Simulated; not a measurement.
# HgAg2I4, r2SCAN: a self-consistent calculation at fixed positions

Program: an electronic-structure code (development build), plane waves with its own PAW datasets. The cell is strained, with displaced atoms. It was generated, and needn't be a real material.

## Input

Lengths are in Å, energies in eV and positions fractional. Keys for the starting density, mixing and convergence are left out.

```yaml
crystal:
  lattice:
    - [-0.018128, 6.408171, 0.03425]
    - [6.454426, -0.018128, -0.010514]
    - [3.228663, 3.160774, -6.406575]
  atoms:
    - { symbol: Hg, position: [0.964585, 0.936321, 0.039212] }
    - { symbol: Ag, position: [0.50567, 0.514482, 0.002483] }
    - { symbol: I, position: [0.33918, 0.384128, 0.770404] }
    - { symbol: I, position: [0.602508, 0.160816, 0.237683] }
    - { symbol: I, position: [0.939252, 0.893045, 0.736968] }
    - { symbol: I, position: [0.107953, 0.668107, 0.240585] }
    - { symbol: Ag, position: [0.730348, 0.244181, 0.533821] }
kpoints:
  mp_grid: { grid: [3, 3, 3], shift: [0.0, 0.5, 0.5] }
magnetization:
  spin_polarized: false
scf:
  occupations: { method: gaussian, width: 0.2857 }
  lower_state_search: "off"
hamiltonian:
  pseudopotentials: { kind: paw }
  xc: r2scan
basis:
  ecutwfc: 500
```

## Result

- Free energy: -59148.3148 eV per cell, -8449.7593 eV per atom (its zero depends on the PAW datasets)
- Energy extrapolated to zero smearing: -59148.3148 eV per cell
- Valence electrons: 126
- k-points at the start of the run: 14
- Spin: not polarised

Electrons near each atom are the smooth valence density's integral over a sphere (radii in Å: Hg 1.40, Ag 1.40, I 1.40). The spheres may overlap, only waves up to 11 Å⁻¹ are summed, and the values aren't ionic charges.

| Atom | Electrons |
|---|---|
| Hg 1 | 18.87 |
| Ag 2 | 18.04 |
| I 3 | 15.10 |
| I 4 | 15.14 |
| I 5 | 15.15 |
| I 6 | 15.34 |
| Ag 7 | 17.91 |

Long-wave Fourier components of the smooth valence density, as the integral over the cell of the density times exp(-iG·r), in electrons:

| h k l | d, Å | Re | Im |
|---|---|---|---|
| 0 0 1 | 6.418 | 20.3 | -1.03 |
| 0 1 1 | 5.774 | 2.09 | 18.7 |
| 0 1 0 | 5.759 | 0.86 | -8.89 |
| 1 0 0 | 5.758 | 3.35 | 13.7 |
| 1 0 1 | 5.709 | 3.14 | -12.0 |
| 1 -1 0 | 4.560 | 16.4 | -13.1 |
| 1 1 1 | 4.535 | 15.7 | 8.06 |
| 1 -1 -1 | 3.735 | 50.2 | -38.5 |
| 1 1 0 | 3.713 | 47.0 | 54.3 |
| 1 -1 1 | 3.700 | 32.2 | 37.5 |
| 1 1 2 | 3.694 | 37.4 | -50.6 |
| 1 0 -1 | 3.576 | -3.79 | -12.9 |
| 0 1 2 | 3.572 | -3.53 | -16.4 |
| 0 1 -1 | 3.561 | -8.75 | 21.4 |

This state isn't known to be the ground state.
